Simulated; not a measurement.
# Ca16O16, PBE +U: a self-consistent calculation at fixed positions

Program: an electronic-structure code (development build), plane waves with its own PAW datasets. The cell is a crystal's, with a point defect. It was generated, and needn't be a real material.

## Input

Lengths are in Å, energies in eV and positions fractional. Keys for the starting density, mixing and convergence are left out.

```yaml
crystal:
  lattice:
    - [-4.79307757, 4.79307757, 4.79307757]
    - [4.79307757, -4.79307757, 4.79307757]
    - [4.79307757, 4.79307757, -4.79307757]
  atoms:
    - { symbol: Ca, position: [0.987588704, 0.987588704, 0.0] }
    - { symbol: Ca, position: [0.987588704, 0.25, 0.737588704] }
    - { symbol: Ca, position: [0.0, 0.5, 0.5] }
    - { symbol: Ca, position: [0.0, 0.75, 0.25] }
    - { symbol: Ca, position: [0.25, 0.987588704, 0.737588704] }
    - { symbol: Ca, position: [0.25, 0.25, 0.5] }
    - { symbol: Ca, position: [0.25, 0.512411296, 0.262411296] }
    - { symbol: Ca, position: [0.25, 0.75, 0.0] }
    - { symbol: Ca, position: [0.5, 0.0, 0.5] }
    - { symbol: Ca, position: [0.512411296, 0.25, 0.262411296] }
    - { symbol: Ca, position: [0.512411296, 0.512411296, 0.0] }
    - { symbol: Ca, position: [0.5, 0.75, 0.75] }
    - { symbol: Ca, position: [0.75, 0.0, 0.25] }
    - { symbol: Ca, position: [0.75, 0.25, 0.0] }
    - { symbol: Ca, position: [0.75, 0.5, 0.75] }
    - { symbol: Ca, position: [0.75, 0.75, 0.5] }
    - { symbol: O, position: [0.5, 0.5, 0.5] }
    - { symbol: O, position: [0.5, 0.75, 0.25] }
    - { symbol: O, position: [0.5, 0.0, 0.0] }
    - { symbol: O, position: [0.5, 0.25, 0.75] }
    - { symbol: O, position: [0.75, 0.5, 0.25] }
    - { symbol: O, position: [0.75, 0.75, 0.0] }
    - { symbol: O, position: [0.75, 0.0, 0.75] }
    - { symbol: O, position: [0.75, 0.25, 0.5] }
    - { symbol: O, position: [0.0, 0.5, 0.0] }
    - { symbol: O, position: [0.0, 0.75, 0.75] }
    - { symbol: O, position: [0.0, 0.0, 0.5] }
    - { symbol: O, position: [0.0, 0.25, 0.25] }
    - { symbol: O, position: [0.25, 0.5, 0.75] }
    - { symbol: O, position: [0.25, 0.75, 0.5] }
    - { symbol: O, position: [0.25, 0.0, 0.25] }
    - { symbol: O, position: [0.25, 0.25, 0.0] }
kpoints:
  mp_grid: { grid: [3, 3, 3], shift: [0.5, 0.5, 0.5] }
magnetization:
  spin_polarized: true
  initial_magnetization: 1.0
scf:
  occupations: { method: fermi_dirac }
hamiltonian:
  pseudopotentials: { kind: paw }
  xc: pbe
  hubbard:
    projectors: all-electron-ortho-atomic
    sites: [{ species: O, l: p, u_eff: 6.75 }]
basis:
  ecutwfc: 420
total_charge: 1
```

## Result

- Free energy: -38186.3672 eV per cell, -1193.3240 eV per atom (its zero depends on the PAW datasets)
- Energy extrapolated to zero smearing: -38186.3672 eV per cell
- Valence electrons: 255
- k-points at the start of the run: 14 (the crystal's symmetry wasn't imposed)
- Spin: collinear

Electrons near each atom are the smooth valence density's integral over a sphere (radii in Å: Ca 1.40, O 0.95). The spheres may overlap, only waves up to 11 Å⁻¹ are summed, and the values aren't ionic charges. The spin moments are the program's own, from other spheres that don't overlap.

| Atom | Electrons | Spin moment, μB |
|---|---|---|
| Ca 1 | 8.61 | 0.00 |
| Ca 2 | 8.61 | 0.00 |
| Ca 3 | 8.61 | 0.00 |
| Ca 4 | 8.61 | 0.00 |
| Ca 5 | 8.61 | 0.00 |
| Ca 6 | 8.61 | 0.00 |
| Ca 7 | 8.61 | 0.00 |
| Ca 8 | 8.61 | 0.00 |
| Ca 9 | 8.61 | 0.00 |
| Ca 10 | 8.61 | 0.00 |
| Ca 11 | 8.61 | 0.00 |
| Ca 12 | 8.61 | 0.00 |
| Ca 13 | 8.61 | 0.00 |
| Ca 14 | 8.61 | 0.00 |
| Ca 15 | 8.61 | 0.00 |
| Ca 16 | 8.61 | 0.00 |
| O 17 | 5.75 | 0.01 |
| O 18 | 5.76 | 0.00 |
| O 19 | 5.76 | 0.00 |
| O 20 | 5.76 | 0.00 |
| O 21 | 5.76 | 0.00 |
| O 22 | 5.79 | 0.00 |
| O 23 | 5.76 | 0.00 |
| O 24 | 5.78 | 0.00 |
| O 25 | 5.76 | 0.00 |
| O 26 | 5.76 | 0.00 |
| O 27 | 5.75 | 0.01 |
| O 28 | 5.76 | 0.00 |
| O 29 | 5.76 | 0.00 |
| O 30 | 5.78 | 0.00 |
| O 31 | 5.76 | 0.00 |
| O 32 | 5.47 | 0.88 |

Long-wave Fourier components of the smooth valence density, as its integral over the cell times exp(-iG·r), in electrons:

| h k l | d, Å | Re | Im |
|---|---|---|---|
| 0 0 1 | 6.778 | -2.89 | 0.00 |
| 0 1 0 | 6.778 | 0.00 | 2.94 |
| 0 1 -1 | 6.778 | 0.00 | 2.94 |
| 1 0 0 | 6.778 | 0.00 | 2.94 |
| 1 0 -1 | 6.778 | 0.00 | 2.94 |
| 1 -1 0 | 6.778 | -2.95 | 0.00 |
| 1 1 -1 | 4.793 | 0.33 | 0.00 |
| 1 -1 1 | 4.793 | -0.25 | 0.00 |
| 1 -1 -1 | 4.793 | -0.25 | 0.00 |
| 0 1 1 | 3.913 | 0.00 | 2.20 |
| 0 1 -2 | 3.913 | 0.00 | 2.20 |
| 0 2 -1 | 3.913 | 2.34 | 0.00 |
| 1 0 1 | 3.913 | 0.00 | 2.20 |
| 1 0 -2 | 3.913 | 0.00 | 2.20 |

This state isn't known to be the ground state.
